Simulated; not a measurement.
# O4Ta4N4, LDA: a self-consistent calculation at fixed positions

Program: an electronic-structure code (development build), plane waves with its own PAW datasets. The cell is strained, with displaced atoms. It was generated, and needn't be a real material.

## Input

Lengths are in Å, energies in eV and positions fractional. Keys for the starting density, mixing and convergence are left out.

```yaml
crystal:
  lattice:
    - [-0.046678, 3.95185, -0.047659]
    - [6.4596, -2.05382, -0.073937]
    - [2.091635, 0.054459, -6.668122]
  atoms:
    - { symbol: O, position: [0.127601, 0.29085, 0.784307] }
    - { symbol: O, position: [0.883146, 0.742956, 0.209191] }
    - { symbol: O, position: [0.340967, 0.701495, 0.51424] }
    - { symbol: O, position: [0.66927, 0.286467, 0.492091] }
    - { symbol: Ta, position: [0.622426, 0.213964, 0.790431] }
    - { symbol: Ta, position: [0.4103, 0.797776, 0.195749] }
    - { symbol: Ta, position: [0.331209, 0.603726, 0.826522] }
    - { symbol: Ta, position: [0.661779, 0.376035, 0.183806] }
    - { symbol: "N", position: [0.731776, 0.493251, 0.835484] }
    - { symbol: "N", position: [0.25964, 0.494804, 0.121792] }
    - { symbol: "N", position: [0.481341, 0.893337, 0.854561] }
    - { symbol: "N", position: [0.541074, 0.113346, 0.133301] }
kpoints:
  mp_grid: { grid: [5, 3, 3], shift: [0.0, 0.0, 0.5] }
magnetization:
  spin_polarized: false
scf:
  occupations: { method: fermi_dirac, width: 0.0986 }
  lower_state_search: "off"
hamiltonian:
  pseudopotentials: { kind: paw }
  xc: lda
basis:
  ecutwfc: 420
```

## Result

- Free energy: -42457.6470 eV per cell, -3538.1373 eV per atom (its zero depends on the PAW datasets)
- Energy extrapolated to zero smearing: -42457.6469 eV per cell
- Valence electrons: 96
- k-points at the start of the run: 23
- Spin: not polarised

Electrons near each atom are the smooth valence density's integral over a sphere (radii in Å: O 0.95, Ta 1.40, N 1.02). The spheres may overlap, only waves up to 11 Å⁻¹ are summed, and the values aren't ionic charges.

| Atom | Electrons |
|---|---|
| O 1 | 5.80 |
| O 2 | 5.72 |
| O 3 | 5.58 |
| O 4 | 5.64 |
| Ta 5 | 11.93 |
| Ta 6 | 11.56 |
| Ta 7 | 11.92 |
| Ta 8 | 11.68 |
| N 9 | 5.17 |
| N 10 | 5.16 |
| N 11 | 5.04 |
| N 12 | 5.15 |

Long-wave Fourier components of the smooth valence density, as its integral over the cell times exp(-iG·r), in electrons:

| h k l | d, Å | Re | Im |
|---|---|---|---|
| 0 0 1 | 6.634 | 18.7 | 1.35 |
| 0 1 0 | 6.110 | -17.2 | -1.56 |
| 0 1 1 | 5.423 | 8.48 | -2.30 |
| 0 1 -1 | 3.922 | -13.3 | 2.98 |
| 1 -1 0 | 3.792 | -23.3 | 2.25 |
| 1 0 0 | 3.726 | -26.9 | 1.58 |
| 1 0 1 | 3.427 | -0.32 | -0.68 |
| 1 -1 -1 | 3.403 | 9.23 | 2.24 |
| 0 1 2 | 3.397 | 4.25 | 0.13 |
| 0 0 2 | 3.317 | -22.3 | -1.67 |
| 1 -1 1 | 3.192 | -9.58 | 0.59 |
| 0 2 1 | 3.180 | 19.3 | 3.52 |
| 1 0 -1 | 3.095 | -9.41 | -1.18 |
| 0 2 0 | 3.055 | -17.2 | 2.83 |

This state isn't known to be the ground state.
